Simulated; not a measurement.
# AuLi2, PBE: a self-consistent calculation at fixed positions

Program: an electronic-structure code (development build), plane waves with its own PAW datasets. The cell is a known structure type with other elements put in, then strained and with its atoms displaced. It was generated, and needn't be a real material.

## Input

Lengths are in Å, energies in eV and positions fractional. Keys for the starting density, mixing and convergence are left out.

```yaml
crystal:
  lattice:
    - [2.156012, 3.724937, -0.002546]
    - [-2.158415, 3.726324, -0.002384]
    - [-0.000103, -0.001809, 2.735451]
  atoms:
    - { symbol: Au, position: [0.031636, 0.970761, 0.960229] }
    - { symbol: Li, position: [0.344121, 0.357055, 0.408423] }
    - { symbol: Li, position: [0.665151, 0.640947, 0.492696] }
kpoints:
  mp_grid: { grid: [5, 5, 7], shift: [0.5, 0.0, 0.0] }
magnetization:
  spin_polarized: false
scf:
  occupations: { method: cold, width: 0.0356 }
  lower_state_search: "off"
hamiltonian:
  pseudopotentials: { kind: paw }
  xc: pbe
basis:
  ecutwfc: 420
```

## Result

- Free energy: -13560.0207 eV per cell, -4520.0069 eV per atom (its zero depends on the PAW datasets)
- Energy extrapolated to zero smearing: -13560.0207 eV per cell
- Valence electrons: 25
- k-points at the start of the run: 88
- Spin: not polarised

Electrons near each atom are the smooth valence density's integral over a sphere (radii in Å: Au 1.40, Li 1.40). The spheres may overlap, only waves up to 11 Å⁻¹ are summed, and the values aren't ionic charges.

| Atom | Electrons |
|---|---|
| Au 1 | 17.89 |
| Li 2 | 2.86 |
| Li 3 | 2.84 |

Long-wave Fourier components of the smooth valence density, as its integral over the cell times exp(-iG·r), in electrons:

| h k l | d, Å | Re | Im |
|---|---|---|---|
| 0 1 0 | 3.735 | 10.9 | 2.52 |
| 1 0 0 | 3.733 | 11.3 | -2.67 |
| 1 1 0 | 3.726 | 12.4 | -0.17 |
| 0 0 1 | 2.735 | 7.10 | 1.60 |
| 0 1 -1 | 2.208 | 10.6 | -1.30 |
| 1 0 -1 | 2.207 | 9.53 | -4.31 |
| 1 1 -1 | 2.206 | 8.07 | -2.20 |
| 0 1 1 | 2.206 | 8.60 | 3.82 |
| 1 0 1 | 2.206 | 9.02 | 0.67 |
| 1 1 1 | 2.204 | 9.62 | 2.39 |
| 1 -1 0 | 2.157 | 10.4 | -3.05 |
| 1 2 0 | 2.153 | 10.6 | 1.28 |
| 2 1 0 | 2.152 | 10.7 | -1.83 |
| 0 2 0 | 1.867 | 5.15 | 2.21 |

This state isn't known to be the ground state.
